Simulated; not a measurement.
# AsO2C2SH3, a composed functional: a self-consistent calculation at fixed positions

Program: an electronic-structure code (development build), plane waves with its own PAW datasets. The system is an isolated atom, molecule or cluster in a periodic box.

## Input

Lengths are in Å, energies in eV and positions fractional. Keys for the starting density, mixing and convergence are left out.

```yaml
crystal:
  lattice:
    - [11.536379, 0.0, 0.0]
    - [0.0, 12.010403, 0.0]
    - [0.0, 0.0, 13.707732]
  atoms:
    - { symbol: As, position: [0.523092722, 0.39603403, 0.4403372] }
    - { symbol: O, position: [0.601138393, 0.437601019, 0.562758107] }
    - { symbol: C, position: [0.587777917, 0.557450682, 0.565580423] }
    - { symbol: S, position: [0.585579754, 0.613735776, 0.664319468] }
    - { symbol: C, position: [0.504705116, 0.556365227, 0.412107284] }
    - { symbol: O, position: [0.571181298, 0.616880593, 0.480079354] }
    - { symbol: H, position: [0.398861607, 0.383119407, 0.487638032] }
    - { symbol: H, position: [0.543123819, 0.570149349, 0.335680532] }
    - { symbol: H, position: [0.423298881, 0.583448748, 0.409896414] }
kpoints:
  mp_grid: { grid: [1, 1, 1], shift: [0.0, 0.0, 0.0] }
magnetization:
  spin_polarized: false
scf:
  occupations: { method: gaussian, width: 0.0162 }
  lower_state_search: "off"
hamiltonian:
  pseudopotentials: { kind: paw }
  xc: { exchange: { pbe: 0.11, rpbe: 0.89 }, correlation: lyp }
basis:
  ecutwfc: 420
```

## Result

- Free energy: -7455.6708 eV per cell, -828.4079 eV per atom (its zero depends on the PAW datasets)
- Energy extrapolated to zero smearing: -7455.6708 eV per cell
- Valence electrons: 44
- k-points at the start of the run: 1
- Spin: not polarised

Electrons near each atom are the smooth valence density's integral over a sphere (radii in Å: As 1.40, O 0.95, C 1.06, S 1.32, H 0.66). The spheres may overlap, only waves up to 11 Å⁻¹ are summed, and the values aren't ionic charges.

| Atom | Electrons |
|---|---|
| As 1 | 14.30 |
| O 2 | 5.70 |
| C 3 | 4.89 |
| S 4 | 5.87 |
| C 5 | 4.70 |
| O 6 | 5.97 |
| H 7 | 0.69 |
| H 8 | 0.82 |
| H 9 | 1.02 |

Long-wave Fourier components of the smooth valence density, as the integral over the cell of the density times exp(-iG·r), in electrons:

| h k l | d, Å | Re | Im |
|---|---|---|---|
| 0 0 1 | 13.708 | -37.0 | -0.52 |
| 0 1 0 | 12.010 | -35.2 | -0.41 |
| 1 0 0 | 11.536 | -38.8 | 12.5 |
| 0 1 1 | 9.034 | 25.5 | 2.57 |
| 0 1 -1 | 9.034 | 33.9 | 1.50 |
| 1 0 1 | 8.826 | 29.3 | -8.38 |
| 1 0 -1 | 8.826 | 36.3 | -11.9 |
| 1 1 0 | 8.320 | 29.1 | -9.13 |
| 1 -1 0 | 8.320 | 32.9 | -11.1 |
| 1 1 1 | 7.112 | -18.7 | 3.01 |
| 1 1 -1 | 7.112 | -31.8 | 9.00 |
| 1 -1 1 | 7.112 | -28.3 | 10.5 |
| 1 -1 -1 | 7.112 | -26.5 | 10.6 |
| 0 0 2 | 6.854 | 21.7 | 4.34 |

This state isn't known to be the ground state.
